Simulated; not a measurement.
# Lu4I4O4, r2SCAN: a self-consistent calculation at fixed positions

Program: an electronic-structure code (development build), plane waves with its own PAW datasets. The cell is strained, with displaced atoms. It was generated, and needn't be a real material.

## Input

Lengths are in Å, energies in eV and positions fractional. Keys for the starting density, mixing and convergence are left out.

```yaml
crystal:
  lattice:
    - [8.094491, 0.00062, -0.044923]
    - [0.00031, 3.951416, -0.040074]
    - [-0.053492, -0.095436, 9.240545]
  atoms:
    - { symbol: Lu, position: [0.362682, 0.743067, 0.399484] }
    - { symbol: Lu, position: [0.867644, 0.788497, 0.369824] }
    - { symbol: Lu, position: [0.134293, 0.265273, 0.60743] }
    - { symbol: Lu, position: [0.630212, 0.256874, 0.61577] }
    - { symbol: I, position: [0.129484, 0.321035, 0.171106] }
    - { symbol: I, position: [0.62934, 0.2619, 0.161496] }
    - { symbol: I, position: [0.356896, 0.792881, 0.820109] }
    - { symbol: I, position: [0.88265, 0.755964, 0.822015] }
    - { symbol: O, position: [0.378133, 0.191729, 0.505258] }
    - { symbol: O, position: [0.891336, 0.234857, 0.483365] }
    - { symbol: O, position: [0.130166, 0.746401, 0.458472] }
    - { symbol: O, position: [0.609195, 0.732715, 0.512643] }
kpoints:
  mp_grid: { grid: [3, 5, 2], shift: [0.5, 0.5, 0.0] }
magnetization:
  spin_polarized: false
scf:
  occupations: { method: methfessel_paxton, width: 0.0785 }
  lower_state_search: "off"
hamiltonian:
  pseudopotentials: { kind: paw }
  xc: r2scan
basis:
  ecutwfc: 500
```

## Result

- Free energy: -91383.6357 eV per cell, -7615.3030 eV per atom (its zero depends on the PAW datasets)
- Energy extrapolated to zero smearing: -91383.6357 eV per cell
- Valence electrons: 192
- k-points at the start of the run: 16
- Spin: not polarised

Electrons near each atom are the smooth valence density's integral over a sphere (radii in Å: Lu 1.40, I 1.40, O 0.95). The spheres may overlap, only waves up to 11 Å⁻¹ are summed, and the values aren't ionic charges.

| Atom | Electrons |
|---|---|
| Lu 1 | 23.27 |
| Lu 2 | 22.86 |
| Lu 3 | 22.78 |
| Lu 4 | 22.83 |
| I 5 | 15.14 |
| I 6 | 15.12 |
| I 7 | 15.12 |
| I 8 | 15.11 |
| O 9 | 5.82 |
| O 10 | 5.76 |
| O 11 | 5.80 |
| O 12 | 5.77 |

Long-wave Fourier components of the smooth valence density, as its integral over the cell times exp(-iG·r), in electrons:

| h k l | d, Å | Re | Im |
|---|---|---|---|
| 0 0 1 | 9.239 | -64.7 | -1.09 |
| 1 0 0 | 8.094 | 1.75 | -3.59 |
| 1 0 -1 | 6.123 | 0.05 | 8.01 |
| 1 0 1 | 6.054 | 3.86 | -0.02 |
| 0 0 2 | 4.619 | 2.82 | -0.14 |
| 2 0 0 | 4.047 | -9.55 | -0.47 |
| 1 0 -2 | 4.032 | -8.51 | -12.5 |
| 1 0 2 | 3.993 | -3.12 | 1.46 |
| 0 1 0 | 3.951 | 0.25 | 0.69 |
| 2 0 -1 | 3.723 | -3.91 | -1.84 |
| 2 0 1 | 3.692 | 9.97 | -0.63 |
| 0 1 -1 | 3.660 | -12.5 | -4.57 |
| 0 1 1 | 3.606 | 5.73 | 3.49 |
| 1 -1 0 | 3.550 | -4.77 | 2.51 |

This state isn't known to be the ground state.
